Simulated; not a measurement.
# K2BiYO6, r2SCAN: a self-consistent calculation at fixed positions

Program: an electronic-structure code (development build), plane waves with its own PAW datasets. The cell is a known structure type with other elements put in, at an estimated volume. It was generated, and needn't be a real material.

## Input

Lengths are in Å, energies in eV and positions fractional. Keys for the starting density, mixing and convergence are left out.

```yaml
crystal:
  lattice:
    - [0.0, 4.277858, 4.277858]
    - [4.277858, 0.0, 4.277858]
    - [4.277858, 4.277858, 0.0]
  atoms:
    - { symbol: K, position: [0.25, 0.25, 0.25] }
    - { symbol: K, position: [0.75, 0.75, 0.75] }
    - { symbol: Bi, position: [0.0, 0.0, 0.0] }
    - { symbol: "Y", position: [0.5, 0.5, 0.5] }
    - { symbol: O, position: [0.754, 0.246, 0.246] }
    - { symbol: O, position: [0.246, 0.754, 0.246] }
    - { symbol: O, position: [0.246, 0.754, 0.754] }
    - { symbol: O, position: [0.754, 0.246, 0.754] }
    - { symbol: O, position: [0.246, 0.246, 0.754] }
    - { symbol: O, position: [0.754, 0.754, 0.246] }
kpoints:
  mp_grid: { grid: [4, 4, 4], shift: [0.0, 0.0, 0.0] }
magnetization:
  spin_polarized: false
scf:
  occupations: { method: methfessel_paxton, width: 0.0108 }
  lower_state_search: "off"
hamiltonian:
  pseudopotentials: { kind: paw }
  xc: r2scan
basis:
  ecutwfc: 500
```

## Result

- Free energy: -22768.2384 eV per cell, -2276.8238 eV per atom (its zero depends on the PAW datasets)
- Energy extrapolated to zero smearing: -22768.2383 eV per cell
- Valence electrons: 80
- k-points at the start of the run: 8
- Spin: not polarised

Electrons near each atom are the smooth valence density's integral over a sphere (radii in Å: K 1.40, Bi 1.40, Y 1.40, O 0.95). The spheres may overlap, only waves up to 11 Å⁻¹ are summed, and the values aren't ionic charges.

| Atom | Electrons |
|---|---|
| K 1 | 7.84 |
| K 2 | 7.84 |
| Bi 3 | 13.08 |
| Y 4 | 9.23 |
| O 5 | 5.62 |
| O 6 | 5.62 |
| O 7 | 5.62 |
| O 8 | 5.62 |
| O 9 | 5.62 |
| O 10 | 5.62 |

Long-wave Fourier components of the smooth valence density, as its integral over the cell times exp(-iG·r), in electrons:

| h k l | d, Å | Re | Im |
|---|---|---|---|
| 0 0 1 | 4.940 | 4.11 | 0.00 |
| 0 1 0 | 4.940 | 4.11 | 0.00 |
| 1 0 0 | 4.940 | 4.11 | 0.00 |
| 1 1 1 | 4.940 | 4.11 | 0.00 |
| 0 1 1 | 4.278 | 15.2 | 0.00 |
| 1 0 1 | 4.278 | 15.2 | 0.00 |
| 1 1 0 | 4.278 | 15.2 | 0.00 |
| 0 1 -1 | 3.025 | 14.2 | 0.00 |
| 1 0 -1 | 3.025 | 14.2 | 0.00 |
| 1 1 2 | 3.025 | 14.2 | 0.00 |
| 1 2 1 | 3.025 | 14.2 | 0.00 |
| 1 -1 0 | 3.025 | 14.2 | 0.00 |
| 2 1 1 | 3.025 | 14.2 | 0.00 |
| 0 1 2 | 2.580 | 1.99 | 0.00 |

This state isn't known to be the ground state.
